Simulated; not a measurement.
# Mg3N3B, a composed functional: a self-consistent calculation at fixed positions

Program: an electronic-structure code (development build), plane waves with its own PAW datasets. The cell is disordered. It was generated, and needn't be a real material.

## Input

Lengths are in Å, energies in eV and positions fractional. Keys for the starting density, mixing and convergence are left out.

```yaml
crystal:
  lattice:
    - [4.957928, 0.523774, 0.545214]
    - [0.046624, 4.66436, 0.027987]
    - [-0.344435, 0.112635, 3.408373]
  atoms:
    - { symbol: Mg, position: [0.114381, 0.143113, 0.311141] }
    - { symbol: Mg, position: [0.576921, 0.865426, 0.634489] }
    - { symbol: Mg, position: [0.596202, 0.344412, 0.178421] }
    - { symbol: "N", position: [0.852807, 0.453873, 0.668895] }
    - { symbol: "N", position: [0.847017, 0.718715, 0.136805] }
    - { symbol: "N", position: [0.247082, 0.414239, 0.775604] }
    - { symbol: B, position: [0.142548, 0.804748, 0.834765] }
kpoints:
  mp_grid: { grid: [4, 4, 5], shift: [0.0, 0.0, 0.5] }
magnetization:
  spin_polarized: false
scf:
  occupations: { method: fermi_dirac }
  lower_state_search: "off"
hamiltonian:
  pseudopotentials: { kind: paw }
  xc: { exchange: r2scan, correlation: pbe }
basis:
  ecutwfc: 500
```

## Result

- Free energy: -7083.8947 eV per cell, -1011.9850 eV per atom (its zero depends on the PAW datasets)
- Energy extrapolated to zero smearing: -7083.8517 eV per cell
- Valence electrons: 48
- k-points at the start of the run: 42
- Spin: not polarised

Electrons near each atom are the smooth valence density's integral over a sphere (radii in Å: Mg 1.40, N 1.02, B 1.15). The spheres may overlap, only waves up to 11 Å⁻¹ are summed, and the values aren't ionic charges.

| Atom | Electrons |
|---|---|
| Mg 1 | 9.29 |
| Mg 2 | 9.20 |
| Mg 3 | 9.24 |
| N 4 | 4.63 |
| N 5 | 4.65 |
| N 6 | 4.68 |
| B 7 | 2.59 |

Long-wave Fourier components of the smooth valence density, as its integral over the cell times exp(-iG·r), in electrons:

| h k l | d, Å | Re | Im |
|---|---|---|---|
| 1 0 0 | 4.982 | -1.50 | 4.08 |
| 0 1 0 | 4.631 | -1.75 | -4.47 |
| 1 1 0 | 3.604 | -5.63 | -5.95 |
| 0 0 1 | 3.425 | -2.56 | -2.62 |
| 1 -1 0 | 3.213 | 6.09 | -1.76 |
| 1 0 1 | 2.833 | 0.84 | -2.62 |
| 1 0 -1 | 2.812 | -0.50 | 4.16 |
| 0 1 1 | 2.803 | -15.4 | -2.65 |
| 0 1 -1 | 2.707 | 4.56 | 0.28 |
| 1 1 1 | 2.526 | 4.29 | -1.68 |
| 2 0 0 | 2.491 | 1.65 | -13.4 |
| 1 1 -1 | 2.441 | 7.05 | 16.4 |
| 1 -1 -1 | 2.368 | 11.8 | 1.31 |
| 1 -1 1 | 2.320 | -9.92 | -16.4 |

This state isn't known to be the ground state.
